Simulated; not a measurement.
# O2TmRb, r2SCAN: a self-consistent calculation at fixed positions

Program: an electronic-structure code (development build), plane waves with its own PAW datasets. The cell matches entry 1528051 of the Crystallography Open Database, at 0.992 times its volume per atom.

## Input

Lengths are in Å, energies in eV and positions fractional. Keys for the starting density, mixing and convergence are left out.

```yaml
crystal:
  lattice:
    - [1.715354, 2.971073, 0.0]
    - [-1.715354, 2.971073, 0.0]
    - [0.0, -1.980715, 6.449203]
  atoms:
    - { symbol: O, position: [0.223, 0.223, 0.669] }
    - { symbol: O, position: [0.777, 0.777, 0.331] }
    - { symbol: Tm, position: [0.5, 0.5, 0.5] }
    - { symbol: Rb, position: [0.0, 0.0, 0.0] }
kpoints:
  mp_grid: { grid: [6, 6, 3], shift: [0.0, 0.0, 0.0] }
magnetization:
  spin_polarized: false
scf:
  occupations: { method: fermi_dirac }
  lower_state_search: standard
hamiltonian:
  pseudopotentials: { kind: paw }
  xc: r2scan
basis:
  ecutwfc: 500
```

## Result

- Free energy: -17342.4778 eV per cell, -4335.6195 eV per atom (its zero depends on the PAW datasets)
- Energy extrapolated to zero smearing: -17342.3322 eV per cell
- Valence electrons: 44
- k-points at the start of the run: 34
- Spin: not polarised

Electrons near each atom are the smooth valence density's integral over a sphere (radii in Å: O 0.95, Tm 1.40, Rb 1.40). The spheres may overlap, only waves up to 11 Å⁻¹ are summed, and the values aren't ionic charges.

| Atom | Electrons |
|---|---|
| O 1 | 5.70 |
| O 2 | 5.70 |
| Tm 3 | 21.02 |
| Rb 4 | 7.52 |

Long-wave Fourier components of the smooth valence density, as its integral over the cell times exp(-iG·r), in electrons:

| h k l | d, Å | Re | Im |
|---|---|---|---|
| 0 0 1 | 6.449 | -19.1 | 0.00 |
| 0 0 2 | 3.225 | 15.7 | 0.00 |
| 1 1 -1 | 2.937 | -9.88 | 0.00 |
| 0 1 0 | 2.937 | -9.88 | 0.00 |
| 1 0 0 | 2.937 | -9.88 | 0.00 |
| 0 1 -1 | 2.840 | 10.7 | 0.00 |
| 1 1 0 | 2.840 | 10.7 | 0.00 |
| 1 0 -1 | 2.840 | 10.7 | 0.00 |
| 0 1 1 | 2.532 | 23.6 | 0.00 |
| 1 0 1 | 2.532 | 23.6 | 0.00 |
| 1 1 -2 | 2.532 | 23.6 | 0.00 |
| 0 1 -2 | 2.357 | -5.01 | 0.00 |
| 1 1 1 | 2.357 | -5.01 | 0.00 |
| 1 0 -2 | 2.357 | -5.01 | 0.00 |

This state isn't known to be the ground state.
